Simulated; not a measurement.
# O4S4La4Cu4, PBE +U: a self-consistent calculation at fixed positions

Program: an electronic-structure code (development build), plane waves with its own PAW datasets. The cell is strained, with displaced atoms. It was generated, and needn't be a real material.

## Input

Lengths are in Å, energies in eV and positions fractional. Keys for the starting density, mixing and convergence are left out.

```yaml
crystal:
  lattice:
    - [8.044985, 0.008978, -0.055305]
    - [0.004489, 4.028815, 0.019331]
    - [3.963555, 0.04569, 8.483349]
  atoms:
    - { symbol: O, position: [0.113828, 0.695902, 0.005841] }
    - { symbol: O, position: [0.627487, 0.726573, 0.966274] }
    - { symbol: O, position: [0.367989, 0.230453, 0.019457] }
    - { symbol: O, position: [0.875377, 0.213803, 0.003401] }
    - { symbol: S, position: [0.279843, 0.258633, 0.669379] }
    - { symbol: S, position: [0.780568, 0.286455, 0.653229] }
    - { symbol: S, position: [0.221806, 0.747006, 0.327955] }
    - { symbol: S, position: [0.729728, 0.829048, 0.327236] }
    - { symbol: La, position: [0.069489, 0.257025, 0.145265] }
    - { symbol: La, position: [0.538683, 0.271972, 0.14764] }
    - { symbol: La, position: [0.466579, 0.69233, 0.841839] }
    - { symbol: La, position: [0.926776, 0.773134, 0.85485] }
    - { symbol: Cu, position: [0.366958, 0.799653, 0.509433] }
    - { symbol: Cu, position: [0.885237, 0.742969, 0.476401] }
    - { symbol: Cu, position: [0.129876, 0.252452, 0.506121] }
    - { symbol: Cu, position: [0.664305, 0.245181, 0.496246] }
kpoints:
  mp_grid: { grid: [3, 5, 2], shift: [0.0, 0.0, 0.0] }
magnetization:
  spin_polarized: true
scf:
  occupations: { method: gaussian, width: 0.1082 }
hamiltonian:
  pseudopotentials: { kind: paw }
  xc: pbe
  hubbard:
    projectors: all-electron-ortho-atomic
    sites: [{ species: Cu, l: d, u_eff: 4.2 }]
basis:
  ecutwfc: 420
```

## Result

- Free energy: -57398.1761 eV per cell, -3587.3860 eV per atom (its zero depends on the PAW datasets)
- Energy extrapolated to zero smearing: -57398.1761 eV per cell
- Valence electrons: 168
- k-points at the start of the run: 16
- Spin: collinear, with every site's spin moment under 0.01 μB

Electrons near each atom are the smooth valence density's integral over a sphere (radii in Å: O 0.95, S 1.32, La 1.40, Cu 1.40). The spheres may overlap, only waves up to 11 Å⁻¹ are summed, and the values aren't ionic charges.

| Atom | Electrons |
|---|---|
| O 1 | 5.70 |
| O 2 | 5.81 |
| O 3 | 5.77 |
| O 4 | 5.69 |
| S 5 | 5.38 |
| S 6 | 5.60 |
| S 7 | 5.41 |
| S 8 | 5.43 |
| La 9 | 8.45 |
| La 10 | 8.31 |
| La 11 | 8.38 |
| La 12 | 8.37 |
| Cu 13 | 18.51 |
| Cu 14 | 18.66 |
| Cu 15 | 18.53 |
| Cu 16 | 18.94 |

Long-wave Fourier components of the smooth valence density, as the integral over the cell of the density times exp(-iG·r), in electrons:

| h k l | d, Å | Re | Im |
|---|---|---|---|
| 0 0 1 | 8.510 | -38.1 | -1.22 |
| 1 0 0 | 7.312 | 4.19 | 1.52 |
| 1 0 1 | 7.234 | -4.51 | -4.12 |
| 1 0 -1 | 4.667 | -3.56 | 2.40 |
| 1 0 2 | 4.606 | -5.38 | 3.99 |
| 0 0 2 | 4.255 | 70.0 | 1.82 |
| 0 1 0 | 4.029 | 2.14 | -1.74 |
| 2 0 1 | 4.022 | 13.6 | -1.79 |
| 2 0 0 | 3.656 | -4.80 | 2.08 |
| 0 1 1 | 3.655 | -11.6 | -1.58 |
| 0 1 -1 | 3.628 | -1.27 | 3.07 |
| 2 0 2 | 3.617 | -14.8 | 1.66 |
| 1 -1 0 | 3.532 | -2.04 | -0.18 |
| 1 1 1 | 3.529 | 6.80 | 7.68 |

This state isn't known to be the ground state.
